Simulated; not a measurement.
# O8Cl4Sn2, BLYP: a self-consistent calculation at fixed positions

Program: an electronic-structure code (development build), plane waves with its own PAW datasets. The cell is a known structure type with other elements put in, then strained and with its atoms displaced. It was generated, and needn't be a real material.

## Input

Lengths are in Å, energies in eV and positions fractional. Keys for the starting density, mixing and convergence are left out.

```yaml
crystal:
  lattice:
    - [5.671795, 0.006825, 0.013126]
    - [0.012167, 10.060442, -0.021402]
    - [0.007557, -0.006911, 3.244655]
  atoms:
    - { symbol: O, position: [0.369913, 0.309147, 0.997163] }
    - { symbol: O, position: [0.628603, 0.693154, 0.010923] }
    - { symbol: O, position: [0.865161, 0.184823, 0.989324] }
    - { symbol: O, position: [0.121378, 0.81136, 0.002007] }
    - { symbol: Cl, position: [0.059952, 0.316632, 0.500528] }
    - { symbol: Cl, position: [0.945498, 0.680494, 0.510566] }
    - { symbol: Cl, position: [0.564719, 0.178872, 0.501128] }
    - { symbol: Cl, position: [0.445414, 0.819599, 0.491714] }
    - { symbol: Sn, position: [0.999854, 0.99764, 0.997507] }
    - { symbol: Sn, position: [0.497, 0.500627, 0.008846] }
    - { symbol: O, position: [0.214139, 0.050752, 0.503293] }
    - { symbol: O, position: [0.787617, 0.949822, 0.491382] }
    - { symbol: O, position: [0.710144, 0.452246, 0.505675] }
    - { symbol: O, position: [0.289075, 0.551672, 0.497956] }
kpoints:
  mp_grid: { grid: [3, 2, 6], shift: [0.5, 0.5, 0.5] }
magnetization:
  spin_polarized: false
scf:
  occupations: { method: fermi_dirac, width: 0.0908 }
  lower_state_search: "off"
hamiltonian:
  pseudopotentials: { kind: paw }
  xc: blyp
basis:
  ecutwfc: 420
```

## Result

- Free energy: -20949.7978 eV per cell, -1496.4141 eV per atom (its zero depends on the PAW datasets)
- Energy extrapolated to zero smearing: -20949.6473 eV per cell
- Valence electrons: 104
- k-points at the start of the run: 18
- Spin: not polarised

Electrons near each atom are the smooth valence density's integral over a sphere (radii in Å: O 0.95, Cl 1.28, Sn 1.40). The spheres may overlap, only waves up to 11 Å⁻¹ are summed, and the values aren't ionic charges.

| Atom | Electrons |
|---|---|
| O 1 | 5.43 |
| O 2 | 5.42 |
| O 3 | 5.45 |
| O 4 | 5.47 |
| Cl 5 | 5.87 |
| Cl 6 | 5.87 |
| Cl 7 | 5.87 |
| Cl 8 | 5.87 |
| Sn 9 | 12.78 |
| Sn 10 | 12.70 |
| O 11 | 5.57 |
| O 12 | 5.60 |
| O 13 | 5.58 |
| O 14 | 5.60 |

Long-wave Fourier components of the smooth valence density, as its integral over the cell times exp(-iG·r), in electrons:

| h k l | d, Å | Re | Im |
|---|---|---|---|
| 0 1 0 | 10.060 | 0.51 | 0.42 |
| 1 0 0 | 5.672 | -0.04 | 0.20 |
| 0 2 0 | 5.030 | 10.2 | -0.24 |
| 1 1 0 | 4.946 | 23.7 | 0.90 |
| 1 -1 0 | 4.936 | 23.9 | 0.35 |
| 1 2 0 | 3.768 | 3.05 | 0.17 |
| 1 -2 0 | 3.759 | -3.24 | -0.45 |
| 0 3 0 | 3.353 | -0.58 | 0.27 |
| 0 0 1 | 3.245 | 1.83 | -0.28 |
| 0 1 -1 | 3.092 | -0.60 | -0.17 |
| 0 1 1 | 3.084 | 1.07 | 0.51 |
| 1 3 0 | 2.890 | 19.3 | -0.37 |
| 1 -3 0 | 2.884 | 18.1 | -1.03 |
| 2 0 0 | 2.836 | 8.63 | -0.11 |

This state isn't known to be the ground state.
